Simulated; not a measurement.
# CSnH3, PBE: a self-consistent calculation at fixed positions

Program: an electronic-structure code (development build), plane waves with its own PAW datasets. The system is an isolated atom, molecule or cluster in a periodic box.

## Input

Lengths are in Å, energies in eV and positions fractional. Keys for the starting density, mixing and convergence are left out.

```yaml
crystal:
  lattice:
    - [9.217125, 0.0, 0.0]
    - [0.0, 10.209782, 0.0]
    - [0.0, 0.0, 11.093049]
  atoms:
    - { symbol: C, position: [0.483965952, 0.521252774, 0.401883273] }
    - { symbol: Sn, position: [0.484919266, 0.519632095, 0.569004455], spin: 1.0 }
    - { symbol: H, position: [0.425469734, 0.590103941, 0.351154787] }
    - { symbol: H, position: [0.553644386, 0.448791861, 0.354627626] }
    - { symbol: H, position: [0.574530266, 0.409896059, 0.648845213] }
kpoints:
  mp_grid: { grid: [1, 1, 1], shift: [0.0, 0.0, 0.0] }
magnetization:
  spin_polarized: true
scf:
  occupations: { method: fermi_dirac }
hamiltonian:
  pseudopotentials: { kind: paw }
  xc: pbe
basis:
  ecutwfc: 420
```

## Result

- Free energy: -6318.6372 eV per cell, -1263.7274 eV per atom (its zero depends on the PAW datasets)
- Energy extrapolated to zero smearing: -6318.6336 eV per cell
- Valence electrons: 21
- k-points at the start of the run: 1
- Spin: collinear
- Total spin moment of the cell: about 1.0 μB

Electrons near each atom are the smooth valence density's integral over a sphere (radii in Å: C 1.06, Sn 1.40, H 0.66). The spheres may overlap, only waves up to 11 Å⁻¹ are summed, and the values aren't ionic charges. The spin moments are the program's own, from other spheres that don't overlap.

| Atom | Electrons | Spin moment, μB |
|---|---|---|
| C 1 | 4.28 | 0.01 |
| Sn 2 | 12.64 | 0.03 |
| H 3 | 0.91 | 0.00 |
| H 4 | 0.83 | 0.02 |
| H 5 | 0.67 | 0.08 |

Long-wave Fourier components of the smooth valence density, as its integral over the cell times exp(-iG·r), in electrons:

| h k l | d, Å | Re | Im |
|---|---|---|---|
| 0 0 1 | 11.093 | -17.0 | 2.52 |
| 0 1 0 | 10.210 | -19.4 | 1.83 |
| 1 0 0 | 9.217 | -19.3 | -1.30 |
| 0 1 1 | 7.512 | 16.0 | -4.00 |
| 0 1 -1 | 7.512 | 15.6 | 0.73 |
| 1 0 1 | 7.089 | 15.5 | -1.18 |
| 1 0 -1 | 7.089 | 15.9 | 3.55 |
| 1 1 0 | 6.842 | 18.6 | -0.48 |
| 1 -1 0 | 6.842 | 17.3 | 2.97 |
| 1 1 1 | 5.823 | -15.1 | 2.69 |
| 1 1 -1 | 5.823 | -15.0 | -1.88 |
| 1 -1 1 | 5.823 | -14.0 | -0.48 |
| 1 -1 -1 | 5.823 | -14.5 | -4.86 |
| 0 0 2 | 5.546 | 7.93 | -4.60 |

This state isn't known to be the ground state.
